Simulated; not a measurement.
# Cs2ErCl6Li, PBE: a self-consistent calculation at fixed positions

Program: an electronic-structure code (development build), plane waves with its own PAW datasets. The cell is a known structure type with other elements put in, at an estimated volume. It was generated, and needn't be a real material.

## Input

Lengths are in Å, energies in eV and positions fractional. Keys for the starting density, mixing and convergence are left out.

```yaml
crystal:
  lattice:
    - [0.0, 5.27623917, 5.27623917]
    - [5.27623917, 0.0, 5.27623917]
    - [5.27623917, 5.27623917, 0.0]
  atoms:
    - { symbol: Cs, position: [0.25, 0.25, 0.25] }
    - { symbol: Cs, position: [0.75, 0.75, 0.75] }
    - { symbol: Er, position: [0.0, 0.0, 0.0] }
    - { symbol: Cl, position: [0.7561, 0.2439, 0.2439] }
    - { symbol: Cl, position: [0.2439, 0.7561, 0.2439] }
    - { symbol: Cl, position: [0.2439, 0.7561, 0.7561] }
    - { symbol: Cl, position: [0.7561, 0.2439, 0.7561] }
    - { symbol: Cl, position: [0.2439, 0.2439, 0.7561] }
    - { symbol: Cl, position: [0.7561, 0.7561, 0.2439] }
    - { symbol: Li, position: [0.5, 0.5, 0.5] }
kpoints:
  mp_grid: { grid: [3, 3, 3], shift: [0.0, 0.0, 0.0] }
magnetization:
  spin_polarized: true
scf:
  occupations: { method: fermi_dirac }
hamiltonian:
  pseudopotentials: { kind: paw }
  xc: pbe
basis:
  ecutwfc: 420
```

## Result

- Free energy: -30131.1733 eV per cell, -3013.1173 eV per atom (its zero depends on the PAW datasets)
- Energy extrapolated to zero smearing: -30131.1659 eV per cell
- Valence electrons: 85
- k-points at the start of the run: 14 (the crystal's symmetry wasn't imposed)
- Spin: collinear
- Total spin moment of the cell: about 3.0 μB

Electrons near each atom are the smooth valence density's integral over a sphere (radii in Å: Cs 1.40, Er 1.40, Cl 1.28, Li 1.40). The spheres may overlap, only waves up to 11 Å⁻¹ are summed, and the values aren't ionic charges. The spin moments are the program's own, from other spheres that don't overlap.

| Atom | Electrons | Spin moment, μB |
|---|---|---|
| Cs 1 | 6.67 | 0.00 |
| Cs 2 | 6.67 | 0.00 |
| Er 3 | 19.92 | 2.86 |
| Cl 4 | 6.25 | 0.02 |
| Cl 5 | 6.25 | 0.02 |
| Cl 6 | 6.25 | 0.02 |
| Cl 7 | 6.25 | 0.02 |
| Cl 8 | 6.25 | 0.02 |
| Cl 9 | 6.25 | 0.02 |
| Li 10 | 2.39 | 0.00 |

Long-wave Fourier components of the smooth valence density, as its integral over the cell times exp(-iG·r), in electrons:

| h k l | d, Å | Re | Im |
|---|---|---|---|
| 0 0 1 | 6.093 | 18.2 | 0.00 |
| 0 1 0 | 6.093 | 18.2 | 0.00 |
| 1 0 0 | 6.093 | 18.2 | 0.00 |
| 1 1 1 | 6.093 | 18.2 | 0.00 |
| 0 1 1 | 5.276 | 20.2 | 0.00 |
| 1 0 1 | 5.276 | 20.2 | 0.00 |
| 1 1 0 | 5.276 | 20.2 | 0.00 |
| 0 1 -1 | 3.731 | 17.6 | 0.00 |
| 1 0 -1 | 3.731 | 17.6 | 0.00 |
| 1 1 2 | 3.731 | 17.6 | 0.00 |
| 1 2 1 | 3.731 | 17.6 | 0.00 |
| 1 -1 0 | 3.731 | 17.6 | 0.00 |
| 2 1 1 | 3.731 | 17.6 | 0.00 |
| 0 1 2 | 3.182 | 12.8 | 0.00 |

This state isn't known to be the ground state. An open f shell has many self-consistent states, and a run often ends in a higher one.
